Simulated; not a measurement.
# N2CaC, PBE: a self-consistent calculation at fixed positions

Program: an electronic-structure code (development build), plane waves with its own PAW datasets. The cell is a known structure type with other elements put in, at an estimated volume, with no exact symmetry. It was generated, and needn't be a real material.

## Input

Lengths are in Å, energies in eV and positions fractional. Keys for the starting density, mixing and convergence are left out.

```yaml
crystal:
  lattice:
    - [1.32979384, -3.75653989, 0.00033355]
    - [-0.06102158, 2.104153, -3.25867606]
    - [4.09222935, 3.6534707, 0.04046981]
  atoms:
    - { symbol: "N", position: [0.433982, 0.58223, 0.27161] }
    - { symbol: "N", position: [0.583779, 0.425767, 0.73281] }
    - { symbol: Ca, position: [0.987736, 0.98886, 0.006268] }
    - { symbol: C, position: [0.492306, 0.493111, 0.494288] }
kpoints:
  mp_grid: { grid: [5, 6, 4], shift: [0.5, 0.0, 0.5] }
magnetization:
  spin_polarized: false
scf:
  occupations: { method: methfessel_paxton, width: 0.0491 }
  lower_state_search: "off"
hamiltonian:
  pseudopotentials: { kind: paw }
  xc: pbe
basis:
  ecutwfc: 420
```

## Result

- Free energy: -2838.2140 eV per cell, -709.5535 eV per atom (its zero depends on the PAW datasets)
- Energy extrapolated to zero smearing: -2838.2140 eV per cell
- Valence electrons: 24
- k-points at the start of the run: 60
- Spin: not polarised

Electrons near each atom are the smooth valence density's integral over a sphere (radii in Å: N 1.02, Ca 1.40, C 1.06). The spheres may overlap, only waves up to 11 Å⁻¹ are summed, and the values aren't ionic charges.

| Atom | Electrons |
|---|---|
| N 1 | 5.59 |
| N 2 | 5.41 |
| Ca 3 | 8.34 |
| C 4 | 5.84 |

Long-wave Fourier components of the smooth valence density, as the integral over the cell of the density times exp(-iG·r), in electrons:

| h k l | d, Å | Re | Im |
|---|---|---|---|
| 0 0 1 | 4.988 | 3.51 | -0.34 |
| 1 -1 -1 | 3.335 | -3.09 | 0.48 |
| 1 0 0 | 3.303 | -3.12 | 0.72 |
| 0 1 0 | 3.264 | -3.02 | 0.50 |
| 1 0 -1 | 3.140 | 12.1 | 0.51 |
| 1 -1 0 | 3.115 | 12.2 | -0.06 |
| 0 1 1 | 2.999 | 11.8 | 0.19 |
| 0 1 -1 | 2.524 | 4.37 | 0.53 |
| 1 -1 -2 | 2.522 | 4.37 | 0.28 |
| 0 0 2 | 2.494 | 0.68 | -0.08 |
| 1 0 1 | 2.482 | 4.41 | 0.49 |
| 1 0 -2 | 2.285 | 6.78 | 0.65 |
| 1 -1 1 | 2.256 | 6.66 | -0.42 |
| 0 1 2 | 2.188 | 6.38 | -0.44 |

This state isn't known to be the ground state.
